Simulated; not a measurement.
# Co2P2, PBE +U: a self-consistent calculation at fixed positions

Program: an electronic-structure code (development build), plane waves with its own PAW datasets. The cell is a known structure type with other elements put in, at an estimated volume. It was generated, and needn't be a real material.

## Input

Lengths are in Å, energies in eV and positions fractional. Keys for the starting density, mixing and convergence are left out.

```yaml
crystal:
  lattice:
    - [4.91406858, 2.45703429, 2.45703429]
    - [2.45703429, 4.91406858, 2.45703429]
    - [2.45703429, 2.45703429, 4.91406858]
  atoms:
    - { symbol: Co, position: [0.0, 0.0, 0.0], spin: 4.0 }
    - { symbol: Co, position: [0.5, 0.5, 0.5], spin: 4.0 }
    - { symbol: P, position: [0.25, 0.25, 0.25] }
    - { symbol: P, position: [0.75, 0.75, 0.75] }
kpoints:
  mp_grid: { grid: [6, 6, 6], shift: [0.0, 0.0, 0.0] }
magnetization:
  spin_polarized: true
scf:
  occupations: { method: fermi_dirac, width: 0.0129 }
hamiltonian:
  pseudopotentials: { kind: paw }
  xc: pbe
  hubbard:
    projectors: all-electron-ortho-atomic
    sites: [{ species: Co, l: d, u_eff: 3.23 }]
basis:
  ecutwfc: 420
```

## Result

- Free energy: -11759.3750 eV per cell, -2939.8438 eV per atom (its zero depends on the PAW datasets)
- Energy extrapolated to zero smearing: -11759.3748 eV per cell
- Valence electrons: 44
- k-points at the start of the run: 32
- Spin: collinear
- Total spin moment of the cell: about 3.8 μB

Electrons near each atom are the smooth valence density's integral over a sphere (radii in Å: Co 1.39, P 1.39). The spheres may overlap, only waves up to 11 Å⁻¹ are summed, and the values aren't ionic charges. The spin moments are the program's own, from other spheres that don't overlap.

| Atom | Electrons | Spin moment, μB |
|---|---|---|
| Co 1 | 16.49 | 1.96 |
| Co 2 | 16.49 | 1.96 |
| P 3 | 4.65 | -0.09 |
| P 4 | 4.65 | -0.09 |

Long-wave Fourier components of the smooth valence density, as its integral over the cell times exp(-iG·r), in electrons:

| h k l | d, Å | Re | Im |
|---|---|---|---|
| 0 1 1 | 2.837 | 21.2 | 0.00 |
| 1 1 0 | 2.837 | 21.2 | 0.00 |
| 2 2 2 | 2.837 | 21.3 | 0.00 |
| 1 0 1 | 2.837 | 21.2 | 0.00 |
| 1 1 2 | 2.457 | 24.2 | 0.00 |
| 1 2 1 | 2.457 | 24.2 | 0.00 |
| 2 1 1 | 2.457 | 24.2 | 0.00 |
| 2 3 3 | 1.737 | 16.9 | 0.00 |
| 3 3 2 | 1.737 | 16.9 | 0.00 |
| 0 1 -1 | 1.737 | 16.6 | 0.00 |
| 1 0 -1 | 1.737 | 16.6 | 0.00 |
| 1 -1 0 | 1.737 | 16.6 | 0.00 |
| 3 2 3 | 1.737 | 16.9 | 0.00 |
| 3 4 3 | 1.482 | 14.5 | 0.00 |

This state isn't known to be the ground state.
